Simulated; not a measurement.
# C2CdN2S2, r2SCAN: a self-consistent calculation at fixed positions

Program: an electronic-structure code (development build), plane waves with its own PAW datasets. The cell is a known structure type with other elements put in, at an estimated volume. It was generated, and needn't be a real material.

## Input

Lengths are in Å, energies in eV and positions fractional. Keys for the starting density, mixing and convergence are left out.

```yaml
crystal:
  lattice:
    - [0.0, 4.024848, 0.0]
    - [5.41592, -2.012424, 0.0]
    - [0.589657, 0.0, -6.380509]
  atoms:
    - { symbol: C, position: [0.2597, 0.5194, 0.7739] }
    - { symbol: C, position: [0.7403, 0.4806, 0.2261] }
    - { symbol: Cd, position: [0.0, 0.0, 0.0] }
    - { symbol: "N", position: [0.358, 0.716, 0.8362] }
    - { symbol: "N", position: [0.642, 0.284, 0.1638] }
    - { symbol: S, position: [0.1269, 0.2538, 0.6778] }
    - { symbol: S, position: [0.8731, 0.7462, 0.3222] }
kpoints:
  mp_grid: { grid: [5, 4, 3], shift: [0.5, 0.5, 0.0] }
magnetization:
  spin_polarized: false
scf:
  occupations: { method: fermi_dirac, width: 0.0104 }
  lower_state_search: "off"
hamiltonian:
  pseudopotentials: { kind: paw }
  xc: r2scan
basis:
  ecutwfc: 500
```

## Result

- Free energy: -11351.7687 eV per cell, -1621.6812 eV per atom (its zero depends on the PAW datasets)
- Energy extrapolated to zero smearing: -11351.7687 eV per cell
- Valence electrons: 50
- k-points at the start of the run: 30
- Spin: not polarised

Electrons near each atom are the smooth valence density's integral over a sphere (radii in Å: C 1.06, Cd 1.40, N 1.02, S 1.32). The spheres may overlap, only waves up to 11 Å⁻¹ are summed, and the values aren't ionic charges.

| Atom | Electrons |
|---|---|
| C 1 | 4.88 |
| C 2 | 4.88 |
| Cd 3 | 18.67 |
| N 4 | 5.30 |
| N 5 | 5.30 |
| S 6 | 5.75 |
| S 7 | 5.75 |

Long-wave Fourier components of the smooth valence density, as its integral over the cell times exp(-iG·r), in electrons:

| h k l | d, Å | Re | Im |
|---|---|---|---|
| 0 0 1 | 6.380 | 19.4 | 0.00 |
| 0 1 0 | 5.393 | 8.68 | 0.00 |
| 0 1 1 | 4.319 | 14.0 | 0.00 |
| 0 1 -1 | 3.944 | 14.6 | 0.00 |
| 1 0 0 | 3.771 | 14.7 | 0.00 |
| 1 -1 0 | 3.771 | 14.7 | 0.00 |
| 1 0 1 | 3.293 | 23.5 | 0.00 |
| 1 -1 -1 | 3.293 | 23.5 | 0.00 |
| 1 0 -1 | 3.201 | -3.08 | 0.00 |
| 1 -1 1 | 3.201 | -3.08 | 0.00 |
| 0 0 2 | 3.190 | 2.53 | 0.00 |
| 0 1 2 | 2.864 | 8.12 | 0.00 |
| 0 2 0 | 2.696 | 6.10 | 0.00 |
| 1 1 0 | 2.681 | 15.5 | 0.00 |

This state isn't known to be the ground state.
